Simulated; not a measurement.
# Mg2Ti4O10, r2SCAN: a self-consistent calculation at fixed positions

Program: an electronic-structure code (development build), plane waves with its own PAW datasets. The cell matches entry 2002319 of the Crystallography Open Database, at 0.998 times its volume per atom.

## Input

Lengths are in Å, energies in eV and positions fractional. Keys for the starting density, mixing and convergence are left out.

```yaml
crystal:
  lattice:
    - [1.87136373, 4.86104843, 0.0]
    - [1.87136373, -4.86104843, 0.0]
    - [0.0, 0.0, -9.98393788]
  atoms:
    - { symbol: Mg, position: [0.1943, 0.8057, 0.75] }
    - { symbol: Mg, position: [0.8057, 0.1943, 0.25] }
    - { symbol: Ti, position: [0.1341, 0.8659, 0.4343] }
    - { symbol: Ti, position: [0.8659, 0.1341, 0.9343] }
    - { symbol: Ti, position: [0.8659, 0.1341, 0.5657] }
    - { symbol: Ti, position: [0.1341, 0.8659, 0.0657] }
    - { symbol: O, position: [0.7775, 0.2225, 0.75] }
    - { symbol: O, position: [0.2225, 0.7775, 0.25] }
    - { symbol: O, position: [0.0458, 0.9542, 0.886] }
    - { symbol: O, position: [0.9542, 0.0458, 0.386] }
    - { symbol: O, position: [0.9542, 0.0458, 0.114] }
    - { symbol: O, position: [0.0458, 0.9542, 0.614] }
    - { symbol: O, position: [0.313, 0.687, 0.9362] }
    - { symbol: O, position: [0.687, 0.313, 0.4362] }
    - { symbol: O, position: [0.687, 0.313, 0.0638] }
    - { symbol: O, position: [0.313, 0.687, 0.5638] }
kpoints:
  mp_grid: { grid: [5, 5, 2], shift: [0.5, 0.5, 0.0] }
magnetization:
  spin_polarized: false
scf:
  occupations: { method: fermi_dirac, width: 0.0187 }
  lower_state_search: "off"
hamiltonian:
  pseudopotentials: { kind: paw }
  xc: r2scan
basis:
  ecutwfc: 500
```

## Result

- Free energy: -19582.5457 eV per cell, -1223.9091 eV per atom (its zero depends on the PAW datasets)
- Energy extrapolated to zero smearing: -19582.5457 eV per cell
- Valence electrons: 128
- k-points at the start of the run: 18
- Spin: not polarised

Electrons near each atom are the smooth valence density's integral over a sphere (radii in Å: Mg 1.40, Ti 1.40, O 0.95). The spheres may overlap, only waves up to 11 Å⁻¹ are summed, and the values aren't ionic charges.

| Atom | Electrons |
|---|---|
| Mg 1 | 9.79 |
| Mg 2 | 9.79 |
| Ti 3 | 11.94 |
| Ti 4 | 11.94 |
| Ti 5 | 11.94 |
| Ti 6 | 11.94 |
| O 7 | 5.79 |
| O 8 | 5.79 |
| O 9 | 5.80 |
| O 10 | 5.80 |
| O 11 | 5.80 |
| O 12 | 5.80 |
| O 13 | 5.82 |
| O 14 | 5.82 |
| O 15 | 5.82 |
| O 16 | 5.82 |

Long-wave Fourier components of the smooth valence density, as its integral over the cell times exp(-iG·r), in electrons:

| h k l | d, Å | Re | Im |
|---|---|---|---|
| 0 0 2 | 4.992 | 16.1 | 0.00 |
| 1 -1 0 | 4.861 | -24.4 | 0.00 |
| 1 -1 1 | 4.370 | -5.68 | 0.00 |
| 1 -1 -1 | 4.370 | 5.68 | 0.00 |
| 0 1 0 | 3.493 | 39.2 | 0.00 |
| 1 0 0 | 3.493 | 39.2 | 0.00 |
| 1 -1 2 | 3.483 | 11.1 | 0.00 |
| 1 -1 -2 | 3.483 | 11.1 | 0.00 |
| 0 1 1 | 3.297 | -5.72 | 0.00 |
| 0 1 -1 | 3.297 | 5.72 | 0.00 |
| 1 0 1 | 3.297 | 5.72 | 0.00 |
| 1 0 -1 | 3.297 | -5.72 | 0.00 |
| 0 1 2 | 2.862 | 3.70 | 0.00 |
| 0 1 -2 | 2.862 | 3.70 | 0.00 |

This state isn't known to be the ground state.
